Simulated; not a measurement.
# SiMg2, PBE: a self-consistent calculation at fixed positions

Program: an electronic-structure code (development build), plane waves with its own PAW datasets. The cell is a known structure type with other elements put in, then strained and with its atoms displaced. It was generated, and needn't be a real material.

## Input

Lengths are in Å, energies in eV and positions fractional. Keys for the starting density, mixing and convergence are left out.

```yaml
crystal:
  lattice:
    - [0.018527, 3.196486, 3.176454]
    - [3.212865, -0.000888, 3.195869]
    - [3.21789, 3.220926, -0.005913]
  atoms:
    - { symbol: Si, position: [0.987888, 0.002764, 0.021675] }
    - { symbol: Mg, position: [0.235565, 0.244291, 0.250353] }
    - { symbol: Mg, position: [0.722307, 0.778519, 0.699642] }
kpoints:
  mp_grid: { grid: [5, 5, 5], shift: [0.0, 0.0, 0.5] }
magnetization:
  spin_polarized: false
scf:
  occupations: { method: fermi_dirac }
  lower_state_search: "off"
hamiltonian:
  pseudopotentials: { kind: paw }
  xc: pbe
basis:
  ecutwfc: 420
```

## Result

- Free energy: -4483.7026 eV per cell, -1494.5675 eV per atom (its zero depends on the PAW datasets)
- Energy extrapolated to zero smearing: -4483.6999 eV per cell
- Valence electrons: 24
- k-points at the start of the run: 63
- Spin: not polarised

Electrons near each atom are the smooth valence density's integral over a sphere (radii in Å: Si 1.40, Mg 1.40). The spheres may overlap, only waves up to 11 Å⁻¹ are summed, and the values aren't ionic charges.

| Atom | Electrons |
|---|---|
| Si 1 | 3.34 |
| Mg 2 | 8.93 |
| Mg 3 | 8.96 |

Long-wave Fourier components of the smooth valence density, as its integral over the cell times exp(-iG·r), in electrons:

| h k l | d, Å | Re | Im |
|---|---|---|---|
| 0 0 1 | 3.710 | -0.59 | -0.68 |
| 0 1 0 | 3.703 | 3.51 | -0.15 |
| 1 1 1 | 3.701 | 3.25 | 0.15 |
| 1 0 0 | 3.673 | 1.18 | 0.05 |
| 1 0 1 | 3.209 | -12.3 | -4.19 |
| 0 1 1 | 3.206 | -13.1 | -1.47 |
| 1 1 0 | 3.189 | -13.1 | -0.80 |
| 1 1 2 | 2.276 | 11.4 | 4.35 |
| 0 1 -1 | 2.271 | 11.8 | -2.68 |
| 1 2 1 | 2.266 | 12.4 | 1.79 |
| 1 -1 0 | 2.260 | 12.2 | 2.49 |
| 1 0 -1 | 2.256 | 12.4 | -0.26 |
| 2 1 1 | 2.253 | 11.6 | 4.20 |
| 1 0 2 | 1.941 | 3.48 | 1.71 |

This state isn't known to be the ground state.
